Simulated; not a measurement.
# NdO2, a composed functional: a self-consistent calculation at fixed positions

Program: an electronic-structure code (development build), plane waves with its own PAW datasets. The cell is a known structure type with other elements put in, at an estimated volume. It was generated, and needn't be a real material.

## Input

Lengths are in Å, energies in eV and positions fractional. Keys for the starting density, mixing and convergence are left out.

```yaml
crystal:
  lattice:
    - [0.0, 2.697446, 2.697446]
    - [2.697446, 0.0, 2.697446]
    - [2.697446, 2.697446, 0.0]
  atoms:
    - { symbol: Nd, position: [0.0, 0.0, 0.0], spin: 3.0 }
    - { symbol: O, position: [0.25, 0.25, 0.25] }
    - { symbol: O, position: [0.75, 0.75, 0.75] }
kpoints:
  mp_grid: { grid: [6, 6, 6], shift: [0, 0, 0] }
magnetization:
  spin_polarized: true
scf:
  occupations: { method: fermi_dirac }
hamiltonian:
  pseudopotentials: { kind: paw }
  xc:
    exchange: hjs_pbesol
    correlation: pbesol
    exx: { coeff: 0.35, omega: 0.252 }
basis:
  ecutwfc: 420
```

## Result

- Free energy: -8404.7723 eV per cell, -2801.5908 eV per atom (its zero depends on the PAW datasets)
- Energy extrapolated to zero smearing: -8404.7723 eV per cell
- Valence electrons: 26
- k-points at the start of the run: 16
- Spin: collinear
- Total spin moment of the cell: about 2.0 μB

Electrons near each atom are the smooth valence density's integral over a sphere (radii in Å: Nd 1.40, O 0.95). The spheres may overlap, only waves up to 11 Å⁻¹ are summed, and the values aren't ionic charges. The spin moments are the program's own, from other spheres that don't overlap.

| Atom | Electrons | Spin moment, μB |
|---|---|---|
| Nd 1 | 11.42 | 2.13 |
| O 2 | 5.73 | -0.10 |
| O 3 | 5.73 | -0.10 |

Long-wave Fourier components of the smooth valence density, as its integral over the cell times exp(-iG·r), in electrons:

| h k l | d, Å | Re | Im |
|---|---|---|---|
| 0 0 1 | 3.115 | 6.67 | 0.00 |
| 0 1 0 | 3.115 | 6.67 | 0.00 |
| 1 0 0 | 3.115 | 6.67 | 0.00 |
| 1 1 1 | 3.115 | 6.67 | 0.00 |
| 0 1 1 | 2.697 | -3.04 | 0.00 |
| 1 0 1 | 2.697 | -3.03 | 0.00 |
| 1 1 0 | 2.697 | -3.04 | 0.00 |
| 0 1 -1 | 1.907 | 8.21 | 0.00 |
| 1 0 -1 | 1.907 | 8.22 | 0.00 |
| 1 1 2 | 1.907 | 8.21 | 0.00 |
| 1 -1 0 | 1.907 | 8.21 | 0.00 |
| 1 2 1 | 1.907 | 8.27 | 0.00 |
| 2 1 1 | 1.907 | 8.21 | 0.00 |
| 0 1 2 | 1.627 | 1.37 | 0.00 |

This state isn't known to be the ground state. An open f shell has many self-consistent states, and a run often ends in a higher one.
